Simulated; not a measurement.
# In2Fe2O6, r2SCAN: a self-consistent calculation at fixed positions

Program: an electronic-structure code (development build), plane waves with its own PAW datasets. The cell is strained, with displaced atoms. It was generated, and needn't be a real material.

## Input

Lengths are in Å, energies in eV and positions fractional. Keys for the starting density, mixing and convergence are left out.

```yaml
crystal:
  lattice:
    - [3.356031, -0.041746, -0.015056]
    - [-1.714168, 2.982659, -0.012842]
    - [-0.055095, -0.086073, 12.454698]
  atoms:
    - { symbol: In, position: [0.999537, 0.972445, 0.004304] }
    - { symbol: In, position: [0.991691, 0.021672, 0.503898] }
    - { symbol: Fe, position: [0.665615, 0.30438, 0.235282] }
    - { symbol: Fe, position: [0.367339, 0.648961, 0.739966] }
    - { symbol: O, position: [0.670312, 0.375428, 0.093915] }
    - { symbol: O, position: [0.330986, 0.670013, 0.572315] }
    - { symbol: O, position: [0.667293, 0.323493, 0.423253] }
    - { symbol: O, position: [0.34734, 0.644741, 0.908326] }
    - { symbol: O, position: [0.961941, 0.9974, 0.246636] }
    - { symbol: O, position: [0.957226, 0.968472, 0.741404] }
kpoints:
  mp_grid: { grid: [6, 6, 2], shift: [0.5, 0.5, 0.5] }
magnetization:
  spin_polarized: false
scf:
  occupations: { method: gaussian, width: 0.013 }
  lower_state_search: "off"
hamiltonian:
  pseudopotentials: { kind: paw }
  xc: r2scan
basis:
  ecutwfc: 500
```

## Result

- Free energy: -23602.3832 eV per cell, -2360.2383 eV per atom (its zero depends on the PAW datasets)
- Energy extrapolated to zero smearing: -23602.3826 eV per cell
- Valence electrons: 94
- k-points at the start of the run: 36
- Spin: not polarised

Electrons near each atom are the smooth valence density's integral over a sphere (radii in Å: In 1.40, Fe 1.40, O 0.95). The spheres may overlap, only waves up to 11 Å⁻¹ are summed, and the values aren't ionic charges.

| Atom | Electrons |
|---|---|
| In 1 | 11.40 |
| In 2 | 11.66 |
| Fe 3 | 16.33 |
| Fe 4 | 16.15 |
| O 5 | 5.77 |
| O 6 | 5.73 |
| O 7 | 5.66 |
| O 8 | 5.62 |
| O 9 | 5.64 |
| O 10 | 5.68 |

Long-wave Fourier components of the smooth valence density, as its integral over the cell times exp(-iG·r), in electrons:

| h k l | d, Å | Re | Im |
|---|---|---|---|
| 0 0 1 | 12.453 | -0.48 | -0.23 |
| 0 0 2 | 6.227 | -6.48 | -6.21 |
| 0 0 3 | 4.151 | -4.23 | -0.32 |
| 0 0 4 | 3.113 | 37.0 | 6.84 |
| 0 1 0 | 2.961 | 3.00 | -0.04 |
| 1 -1 0 | 2.951 | 6.48 | 3.86 |
| 0 1 -1 | 2.890 | 25.9 | 3.72 |
| 1 0 0 | 2.889 | 0.94 | 4.17 |
| 1 -1 -1 | 2.872 | 28.1 | -9.23 |
| 0 1 1 | 2.872 | -28.4 | -1.72 |
| 1 -1 1 | 2.870 | -25.1 | 0.97 |
| 1 0 -1 | 2.823 | -25.0 | 3.31 |
| 1 0 1 | 2.805 | 24.5 | -0.79 |
| 0 1 -2 | 2.689 | 11.0 | 0.45 |

This state isn't known to be the ground state.
